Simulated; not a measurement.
# Ga3Mg3Te3, r2SCAN: a self-consistent calculation at fixed positions

Program: an electronic-structure code (development build), plane waves with its own PAW datasets. The cell is a known structure type with other elements put in, at an estimated volume. It was generated, and needn't be a real material.

## Input

Lengths are in Å, energies in eV and positions fractional. Keys for the starting density, mixing and convergence are left out.

```yaml
crystal:
  lattice:
    - [3.7406, 6.478906, 0.0]
    - [-3.7406, 6.478906, 0.0]
    - [0.0, 0.0, 4.532538]
  atoms:
    - { symbol: Ga, position: [0.6667, 0.6666, 0.5] }
    - { symbol: Ga, position: [0.3333, 0.3334, 0.5] }
    - { symbol: Mg, position: [0.7558, 0.2442, 0.5] }
    - { symbol: Mg, position: [0.2442, 0.0, 0.5] }
    - { symbol: Mg, position: [0.0, 0.7558, 0.5] }
    - { symbol: Ga, position: [0.0, 0.0, 0.0] }
    - { symbol: Te, position: [0.42356, 0.57644, 0.0] }
    - { symbol: Te, position: [0.57644, 0.0, 0.0] }
    - { symbol: Te, position: [0.0, 0.42356, 0.0] }
kpoints:
  mp_grid: { grid: [3, 3, 4], shift: [0.0, 0.0, 0.0] }
magnetization:
  spin_polarized: false
scf:
  occupations: { method: fermi_dirac }
  lower_state_search: "off"
hamiltonian:
  pseudopotentials: { kind: paw }
  xc: r2scan
basis:
  ecutwfc: 500
```

## Result

- Free energy: -38134.6402 eV per cell, -4237.1822 eV per atom (its zero depends on the PAW datasets)
- Energy extrapolated to zero smearing: -38134.5563 eV per cell
- Valence electrons: 117
- k-points at the start of the run: 12
- Spin: not polarised

Electrons near each atom are the smooth valence density's integral over a sphere (radii in Å: Ga 1.40, Mg 1.40, Te 1.40). The spheres may overlap, only waves up to 11 Å⁻¹ are summed, and the values aren't ionic charges.

| Atom | Electrons |
|---|---|
| Ga 1 | 11.79 |
| Ga 2 | 11.79 |
| Mg 3 | 8.73 |
| Mg 4 | 8.73 |
| Mg 5 | 8.73 |
| Ga 6 | 11.90 |
| Te 7 | 14.05 |
| Te 8 | 14.05 |
| Te 9 | 14.05 |

Long-wave Fourier components of the smooth valence density, as its integral over the cell times exp(-iG·r), in electrons:

| h k l | d, Å | Re | Im |
|---|---|---|---|
| 0 1 0 | 6.479 | -1.23 | 0.00 |
| 1 0 0 | 6.479 | -1.22 | 0.00 |
| 1 1 0 | 6.479 | -1.22 | 0.00 |
| 0 0 1 | 4.532 | 1.70 | 0.00 |
| 1 2 0 | 3.741 | 9.94 | 4.66 |
| 1 -1 0 | 3.741 | 9.94 | 4.66 |
| 2 1 0 | 3.741 | 9.94 | -4.66 |
| 0 1 1 | 3.714 | 3.32 | 0.00 |
| 0 1 -1 | 3.714 | 3.32 | 0.00 |
| 1 0 1 | 3.714 | 3.31 | 0.00 |
| 1 0 -1 | 3.714 | 3.31 | 0.00 |
| 1 1 1 | 3.714 | 3.31 | 0.00 |
| 1 1 -1 | 3.714 | 3.31 | 0.00 |
| 0 2 0 | 3.240 | 14.4 | 0.00 |

This state isn't known to be the ground state.
